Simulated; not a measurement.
# SrAlGeH, PBE0: a self-consistent calculation at fixed positions

Program: an electronic-structure code (development build), plane waves with its own PAW datasets. The cell is a known structure type with other elements put in, then strained and with its atoms displaced. It was generated, and needn't be a real material.

## Input

Lengths are in Å, energies in eV and positions fractional. Keys for the starting density, mixing and convergence are left out.

```yaml
crystal:
  lattice:
    - [2.077451, 3.622068, 0.005445]
    - [-2.104807, 3.637862, -0.00019]
    - [0.006766, 0.003642, 5.019083]
  atoms:
    - { symbol: Sr, position: [0.004528, 0.988844, 0.991543] }
    - { symbol: Al, position: [0.693562, 0.670364, 0.522502] }
    - { symbol: Ge, position: [0.344454, 0.325416, 0.457774] }
    - { symbol: H, position: [0.648636, 0.667462, 0.881871] }
kpoints:
  mp_grid: { grid: [3, 3, 2], shift: [0, 0, 0] }
magnetization:
  spin_polarized: false
scf:
  occupations: { method: fermi_dirac }
hamiltonian:
  pseudopotentials: { kind: paw }
  xc: pbe0
basis:
  ecutwfc: 420
```

## Result

The hybrid ran on the mesh above. Its free energy and density were then corrected to a 5×5×4 mesh, by adding the change that a PBE run showed between the two meshes.

- Free energy: -8398.4915 eV per cell, -2099.6229 eV per atom (its zero depends on the PAW datasets)
- Valence electrons: 28
- k-points at the start of the run: 10
- Spin: not polarised

Electrons near each atom are the smooth valence density's integral over a sphere (radii in Å: Sr 1.40, Al 1.40, Ge 1.40, H 0.66). The spheres may overlap, only waves up to 11 Å⁻¹ are summed, and the values aren't ionic charges.

| Atom | Electrons |
|---|---|
| Sr 1 | 8.01 |
| Al 2 | 2.28 |
| Ge 3 | 13.22 |
| H 4 | 0.68 |

Long-wave Fourier components of the smooth valence density, as its integral over the cell times exp(-iG·r), in electrons:

| h k l | d, Å | Re | Im |
|---|---|---|---|
| 0 0 1 | 5.019 | -5.51 | -1.95 |
| 0 1 0 | 3.636 | -0.21 | -7.70 |
| 1 1 0 | 3.630 | -0.57 | 8.24 |
| 1 0 0 | 3.612 | -1.28 | -7.58 |
| 0 1 -1 | 2.947 | 11.5 | 7.56 |
| 1 1 1 | 2.943 | 11.8 | -6.91 |
| 0 1 1 | 2.942 | 5.88 | 9.77 |
| 1 1 -1 | 2.939 | 6.30 | -9.30 |
| 1 0 1 | 2.936 | 6.92 | 8.91 |
| 1 0 -1 | 2.928 | 12.0 | 6.26 |
| 0 0 2 | 2.510 | 11.2 | 5.37 |
| 1 2 0 | 2.101 | 10.5 | 0.59 |
| 1 -1 0 | 2.091 | 10.3 | -1.06 |
| 2 1 0 | 2.088 | 10.4 | -0.48 |

This state isn't known to be the ground state.
